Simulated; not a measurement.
# Cs2Sm2Hg2Se6, a composed functional: a self-consistent calculation at fixed positions

Program: an electronic-structure code (development build), plane waves with its own PAW datasets. The cell matches entry 4313800 of the Crystallography Open Database, at 0.990 times its volume per atom.

## Input

Lengths are in Å, energies in eV and positions fractional. Keys for the starting density, mixing and convergence are left out.

```yaml
crystal:
  lattice:
    - [2.13980867, 7.91167151, 0.0]
    - [2.13980867, -7.91167151, 0.0]
    - [0.0, 0.0, -11.10464235]
  atoms:
    - { symbol: Cs, position: [0.74314, 0.25686, 0.75] }
    - { symbol: Cs, position: [0.25686, 0.74314, 0.25] }
    - { symbol: Sm, position: [0.0, 0.0, 0.0] }
    - { symbol: Sm, position: [0.0, 0.0, 0.5] }
    - { symbol: Hg, position: [0.45454, 0.54546, 0.75] }
    - { symbol: Hg, position: [0.54546, 0.45454, 0.25] }
    - { symbol: Se, position: [0.37724, 0.62276, 0.95436] }
    - { symbol: Se, position: [0.62276, 0.37724, 0.45436] }
    - { symbol: Se, position: [0.62276, 0.37724, 0.04564] }
    - { symbol: Se, position: [0.37724, 0.62276, 0.54564] }
    - { symbol: Se, position: [0.06078, 0.93922, 0.75] }
    - { symbol: Se, position: [0.93922, 0.06078, 0.25] }
kpoints:
  mp_grid: { grid: [4, 4, 2], shift: [0.0, 0.0, 0.0] }
magnetization:
  spin_polarized: false
scf:
  occupations: { method: fermi_dirac }
  lower_state_search: standard
hamiltonian:
  pseudopotentials: { kind: paw }
  xc: { exchange: r2scan, correlation: pbesol }
basis:
  ecutwfc: 500
```

## Result

- Free energy: -88526.3363 eV per cell, -7377.1947 eV per atom (its zero depends on the PAW datasets)
- Energy extrapolated to zero smearing: -88526.1473 eV per cell
- Valence electrons: 186
- k-points at the start of the run: 14
- Spin: not polarised

Electrons near each atom are the smooth valence density's integral over a sphere (radii in Å: Cs 1.40, Sm 1.40, Hg 1.40, Se 1.40). The spheres may overlap, only waves up to 11 Å⁻¹ are summed, and the values aren't ionic charges.

| Atom | Electrons |
|---|---|
| Cs 1 | 6.71 |
| Cs 2 | 6.71 |
| Sm 3 | 13.59 |
| Sm 4 | 13.59 |
| Hg 5 | 18.67 |
| Hg 6 | 18.67 |
| Se 7 | 15.12 |
| Se 8 | 15.12 |
| Se 9 | 15.12 |
| Se 10 | 15.12 |
| Se 11 | 15.15 |
| Se 12 | 15.15 |

Long-wave Fourier components of the smooth valence density, as its integral over the cell times exp(-iG·r), in electrons:

| h k l | d, Å | Re | Im |
|---|---|---|---|
| 1 -1 0 | 7.912 | 68.2 | 0.00 |
| 1 -1 1 | 6.444 | -14.4 | 0.00 |
| 1 -1 -1 | 6.444 | 14.4 | 0.00 |
| 0 0 2 | 5.552 | -1.61 | 0.00 |
| 1 -1 2 | 4.545 | -11.1 | 0.00 |
| 1 -1 -2 | 4.545 | -11.1 | 0.00 |
| 0 1 0 | 4.131 | -20.9 | 0.00 |
| 1 0 0 | 4.131 | -20.9 | 0.00 |
| 2 -2 0 | 3.956 | -6.74 | 0.00 |
| 0 1 1 | 3.872 | -18.8 | 0.00 |
| 0 1 -1 | 3.872 | 18.8 | 0.00 |
| 1 0 1 | 3.872 | 18.8 | 0.00 |
| 1 0 -1 | 3.872 | -18.8 | 0.00 |
| 2 -2 1 | 3.726 | -3.80 | 0.00 |

This state isn't known to be the ground state.
